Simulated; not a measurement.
# Au2Si2Tm, r2SCAN: a self-consistent calculation at fixed positions

Program: an electronic-structure code (development build), plane waves with its own PAW datasets. The cell is a known structure type with other elements put in, at an estimated volume. It was generated, and needn't be a real material.

## Input

Lengths are in Å, energies in eV and positions fractional. Keys for the starting density, mixing and convergence are left out.

```yaml
crystal:
  lattice:
    - [0.0, 4.183948, 0.0]
    - [4.183948, 0.0, 0.0]
    - [2.091974, 2.091974, -4.970883]
  atoms:
    - { symbol: Au, position: [0.75, 0.25, 0.5] }
    - { symbol: Au, position: [0.25, 0.75, 0.5] }
    - { symbol: Si, position: [0.39, 0.39, 0.22] }
    - { symbol: Si, position: [0.61, 0.61, 0.78] }
    - { symbol: Tm, position: [0.0, 0.0, 0.0] }
kpoints:
  mp_grid: { grid: [5, 5, 4], shift: [0.0, 0.0, 0.0] }
magnetization:
  spin_polarized: false
scf:
  occupations: { method: fermi_dirac, width: 0.0228 }
  lower_state_search: standard
hamiltonian:
  pseudopotentials: { kind: paw }
  xc: r2scan
basis:
  ecutwfc: 500
```

## Result

- Free energy: -40529.6487 eV per cell, -8105.9297 eV per atom (its zero depends on the PAW datasets)
- Energy extrapolated to zero smearing: -40529.6330 eV per cell
- Valence electrons: 69
- k-points at the start of the run: 33
- Spin: not polarised

Electrons near each atom are the smooth valence density's integral over a sphere (radii in Å: Au 1.40, Si 1.40, Tm 1.40). The spheres may overlap, only waves up to 11 Å⁻¹ are summed, and the values aren't ionic charges.

| Atom | Electrons |
|---|---|
| Au 1 | 18.17 |
| Au 2 | 18.17 |
| Si 3 | 3.83 |
| Si 4 | 3.83 |
| Tm 5 | 20.88 |

Long-wave Fourier components of the smooth valence density, as its integral over the cell times exp(-iG·r), in electrons:

| h k l | d, Å | Re | Im |
|---|---|---|---|
| 0 0 1 | 4.971 | -10.9 | 0.00 |
| 0 1 0 | 3.856 | 15.0 | 0.00 |
| 0 1 1 | 3.856 | 15.0 | 0.00 |
| 1 0 0 | 3.856 | 15.0 | 0.00 |
| 1 0 1 | 3.856 | 15.0 | 0.00 |
| 1 1 1 | 2.958 | -5.49 | 0.00 |
| 1 -1 0 | 2.958 | -5.49 | 0.00 |
| 0 1 -1 | 2.598 | 14.9 | 0.00 |
| 1 0 -1 | 2.598 | 14.9 | 0.00 |
| 0 1 2 | 2.598 | 14.9 | 0.00 |
| 1 0 2 | 2.598 | 14.9 | 0.00 |
| 1 1 0 | 2.542 | 34.3 | 0.00 |
| 1 1 2 | 2.542 | 34.3 | 0.00 |
| 1 -1 1 | 2.542 | 34.2 | 0.00 |

This state isn't known to be the ground state.
